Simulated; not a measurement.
# Rh8Sn4V4, a composed functional: a self-consistent calculation at fixed positions

Program: an electronic-structure code (development build), plane waves with its own PAW datasets. The cell is strained, with displaced atoms. It was generated, and needn't be a real material.

## Input

Lengths are in Å, energies in eV and positions fractional. Keys for the starting density, mixing and convergence are left out.

```yaml
crystal:
  lattice:
    - [5.651008, -0.011967, 0.030865]
    - [-0.011967, 5.747229, -0.019311]
    - [0.039171, -0.024507, 7.271014]
  atoms:
    - { symbol: Rh, position: [0.986218, 0.510276, 0.013478] }
    - { symbol: Rh, position: [0.011391, 0.495622, 0.494082] }
    - { symbol: Rh, position: [0.481952, 0.009818, 0.977252] }
    - { symbol: Rh, position: [0.502708, 0.996698, 0.503284] }
    - { symbol: Sn, position: [0.245126, 0.231774, 0.256774] }
    - { symbol: Sn, position: [0.236778, 0.759172, 0.761083] }
    - { symbol: Sn, position: [0.741286, 0.736265, 0.231863] }
    - { symbol: Sn, position: [0.756886, 0.263185, 0.748951] }
    - { symbol: V, position: [0.232632, 0.285848, 0.762565] }
    - { symbol: V, position: [0.229907, 0.736591, 0.256698] }
    - { symbol: V, position: [0.762542, 0.739759, 0.765709] }
    - { symbol: V, position: [0.719195, 0.268395, 0.229769] }
    - { symbol: Rh, position: [0.989749, 0.99746, 0.994282] }
    - { symbol: Rh, position: [0.508314, 0.492366, 0.496318] }
    - { symbol: Rh, position: [0.479648, 0.53029, 0.016425] }
    - { symbol: Rh, position: [0.029387, 0.004925, 0.49043] }
kpoints:
  mp_grid: { grid: [3, 3, 3], shift: [0.5, 0.0, 0.0] }
magnetization:
  spin_polarized: false
scf:
  occupations: { method: fermi_dirac }
  lower_state_search: "off"
hamiltonian:
  pseudopotentials: { kind: paw }
  xc: { exchange: pbe, correlation: none }
basis:
  ecutwfc: 420
```

## Result

- Free energy: -86040.0867 eV per cell, -5377.5054 eV per atom (its zero depends on the PAW datasets)
- Energy extrapolated to zero smearing: -86039.7854 eV per cell
- Valence electrons: 244
- k-points at the start of the run: 14
- Spin: not polarised

Electrons near each atom are the smooth valence density's integral over a sphere (radii in Å: Rh 1.40, Sn 1.40, V 1.40). The spheres may overlap, only waves up to 11 Å⁻¹ are summed, and the values aren't ionic charges.

| Atom | Electrons |
|---|---|
| Rh 1 | 16.69 |
| Rh 2 | 16.51 |
| Rh 3 | 16.53 |
| Rh 4 | 16.39 |
| Sn 5 | 12.74 |
| Sn 6 | 12.74 |
| Sn 7 | 12.77 |
| Sn 8 | 12.64 |
| V 9 | 12.32 |
| V 10 | 12.43 |
| V 11 | 12.31 |
| V 12 | 12.34 |
| Rh 13 | 16.57 |
| Rh 14 | 16.46 |
| Rh 15 | 16.65 |
| Rh 16 | 16.50 |

Long-wave Fourier components of the smooth valence density, as its integral over the cell times exp(-iG·r), in electrons:

| h k l | d, Å | Re | Im |
|---|---|---|---|
| 0 0 1 | 7.271 | 4.49 | -1.62 |
| 0 1 0 | 5.747 | -5.15 | 2.17 |
| 1 0 0 | 5.651 | 2.40 | -4.15 |
| 0 1 -1 | 4.523 | -0.52 | 1.20 |
| 0 1 1 | 4.494 | 0.01 | 8.75 |
| 1 0 1 | 4.485 | 0.01 | 5.89 |
| 1 0 -1 | 4.438 | 0.77 | 2.37 |
| 1 -1 0 | 4.038 | -0.58 | -5.66 |
| 1 1 0 | 4.021 | -0.39 | -2.79 |
| 0 0 2 | 3.635 | 22.8 | 3.86 |
| 1 -1 1 | 3.549 | -3.04 | -1.67 |
| 1 1 1 | 3.523 | -1.02 | -0.76 |
| 1 1 -1 | 3.514 | -0.15 | 3.82 |
| 1 -1 -1 | 3.511 | 4.81 | 4.66 |

This state isn't known to be the ground state.
